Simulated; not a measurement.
# Hf4Rh4Al2, a composed functional +U: a self-consistent calculation at fixed positions

Program: an electronic-structure code (development build), plane waves with its own PAW datasets. The cell is a known structure type with other elements put in, at an estimated volume. It was generated, and needn't be a real material.

## Input

Lengths are in Å, energies in eV and positions fractional. Keys for the starting density, mixing and convergence are left out.

```yaml
crystal:
  lattice:
    - [-4.742652, 0.0, 2.752236]
    - [4.742652, 0.0, 2.752236]
    - [0.0, 7.096058, 2.752236]
  atoms:
    - { symbol: Hf, position: [0.30638, 0.6416, 0.09872] }
    - { symbol: Hf, position: [0.74032, 0.4051, 0.90128] }
    - { symbol: Hf, position: [0.3916, 0.55638, 0.59872] }
    - { symbol: Hf, position: [0.1551, 0.99032, 0.40128] }
    - { symbol: Rh, position: [0.74642, 0.069, 0.24458] }
    - { symbol: Rh, position: [0.31358, 0.991, 0.75542] }
    - { symbol: Rh, position: [0.819, 0.99642, 0.74458] }
    - { symbol: Rh, position: [0.741, 0.56358, 0.25542] }
    - { symbol: Al, position: [0.0, 0.0, 0.0] }
    - { symbol: Al, position: [0.75, 0.25, 0.5] }
kpoints:
  mp_grid: { grid: [4, 4, 3], shift: [0.0, 0.0, 0.5] }
magnetization:
  spin_polarized: false
scf:
  occupations: { method: fermi_dirac }
  lower_state_search: "off"
hamiltonian:
  pseudopotentials: { kind: paw }
  xc:
    exchange: { pbe: { weight: 1.0, kappa: 0.53, mu: 0.1419 } }
    correlation: { pbe: { weight: 1.0, beta: 0.068 } }
  hubbard:
    projectors: all-electron-ortho-atomic
    sites: [{ species: Hf, l: d, u_eff: 3.0 }]
basis:
  ecutwfc: 420
```

## Result

- Free energy: -88825.2700 eV per cell, -8882.5270 eV per atom (its zero depends on the PAW datasets)
- Energy extrapolated to zero smearing: -88825.1267 eV per cell
- Valence electrons: 178
- k-points at the start of the run: 17
- Spin: not polarised

Electrons near each atom are the smooth valence density's integral over a sphere (radii in Å: Hf 1.40, Rh 1.40, Al 1.40). The spheres may overlap, only waves up to 11 Å⁻¹ are summed, and the values aren't ionic charges.

| Atom | Electrons |
|---|---|
| Hf 1 | 23.70 |
| Hf 2 | 23.69 |
| Hf 3 | 23.70 |
| Hf 4 | 23.69 |
| Rh 5 | 16.57 |
| Rh 6 | 16.57 |
| Rh 7 | 16.57 |
| Rh 8 | 16.57 |
| Al 9 | 2.91 |
| Al 10 | 2.91 |

Eigenvalues of the Hubbard occupation matrices (for one spin):

- Hf 1 5d: 0.19 0.22 0.25 0.31 0.35
- Hf 2 5d: 0.19 0.22 0.25 0.31 0.34
- Hf 3 5d: 0.19 0.22 0.25 0.31 0.35
- Hf 4 5d: 0.19 0.22 0.25 0.31 0.34

Long-wave Fourier components of the smooth valence density, as its integral over the cell times exp(-iG·r), in electrons:

| h k l | d, Å | Re | Im |
|---|---|---|---|
| 0 1 0 | 4.514 | -0.73 | 12.4 |
| 0 1 1 | 4.514 | -12.4 | -0.73 |
| 1 0 0 | 4.514 | -12.4 | -0.73 |
| 1 0 1 | 4.514 | -0.73 | 12.4 |
| 1 -1 1 | 3.943 | -31.7 | 0.00 |
| 1 -1 -1 | 3.943 | -31.7 | 0.00 |
| 0 0 2 | 3.548 | -21.9 | 0.00 |
| 0 1 2 | 3.356 | -2.96 | 31.4 |
| 0 1 -1 | 3.356 | -31.4 | -2.96 |
| 1 0 2 | 3.356 | -31.4 | -2.96 |
| 1 0 -1 | 3.356 | -2.96 | 31.4 |
| 1 -1 2 | 2.841 | 56.7 | 0.00 |
| 1 -1 -2 | 2.841 | -56.7 | 0.00 |
| 1 -2 0 | 2.692 | 19.9 | -13.1 |

This state isn't known to be the ground state.
